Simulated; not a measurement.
# W2Ge4, BLYP with spin-orbit coupling: a self-consistent calculation at fixed positions

Program: an electronic-structure code (development build), plane waves with its own PAW datasets. The cell is a known structure type with other elements put in, at an estimated volume. It was generated, and needn't be a real material.

## Input

Lengths are in Å, energies in eV and positions fractional. Keys for the starting density, mixing and convergence are left out.

```yaml
crystal:
  lattice:
    - [0.0, 2.565019, 4.38246]
    - [0.0, -2.565019, 4.38246]
    - [4.520145, 2.565019, 0.0]
  atoms:
    - { symbol: W, position: [0.0, 0.0, 0.0] }
    - { symbol: W, position: [0.25, 0.25, 0.5] }
    - { symbol: Ge, position: [0.667, 0.333, 0.666] }
    - { symbol: Ge, position: [0.333, 0.667, 0.334] }
    - { symbol: Ge, position: [0.583, 0.917, 0.834] }
    - { symbol: Ge, position: [0.917, 0.583, 0.166] }
kpoints:
  mp_grid: { grid: [5, 5, 4], shift: [0.5, 0.5, 0.5] }
magnetization:
  noncollinear: true
  spin_orbit: true
scf:
  occupations: { method: fermi_dirac, width: 0.0329 }
hamiltonian:
  pseudopotentials: { kind: paw_fr }
  xc: blyp
basis:
  ecutwfc: 420
```

## Result

- Free energy: -38086.1892 eV per cell, -6347.6982 eV per atom (its zero depends on the PAW datasets)
- Energy extrapolated to zero smearing: -38086.1854 eV per cell
- Valence electrons: 84
- k-points at the start of the run: 30
- Spin: spinor wavefunctions, with every site's spin moment under 0.01 μB

Electrons near each atom are the smooth valence density's integral over a sphere (radii in Å: W 1.40, Ge 1.40). The spheres may overlap, only waves up to 11 Å⁻¹ are summed, and the values aren't ionic charges.

| Atom | Electrons |
|---|---|
| W 1 | 12.36 |
| W 2 | 12.36 |
| Ge 3 | 13.08 |
| Ge 4 | 13.08 |
| Ge 5 | 13.08 |
| Ge 6 | 13.08 |

Long-wave Fourier components of the smooth valence density, as its integral over the cell times exp(-iG·r), in electrons:

| h k l | d, Å | Re | Im |
|---|---|---|---|
| 0 1 0 | 3.976 | -1.50 | 1.50 |
| 0 1 -1 | 3.976 | -1.50 | -1.50 |
| 1 0 0 | 3.976 | -1.50 | 1.50 |
| 1 0 1 | 3.976 | -1.50 | -1.50 |
| 1 1 1 | 3.146 | -4.51 | 0.00 |
| 1 1 -1 | 3.146 | -4.51 | 0.00 |
| 0 1 1 | 2.491 | 23.0 | 23.0 |
| 0 1 -2 | 2.491 | 23.0 | -23.0 |
| 1 0 2 | 2.491 | 23.0 | -23.0 |
| 1 0 -1 | 2.491 | 23.0 | 23.0 |
| 1 2 0 | 2.444 | -2.94 | -2.94 |
| 1 2 -1 | 2.444 | -2.94 | 2.94 |
| 2 1 0 | 2.444 | -2.94 | -2.94 |
| 2 1 1 | 2.444 | -2.94 | 2.94 |

This state isn't known to be the ground state.
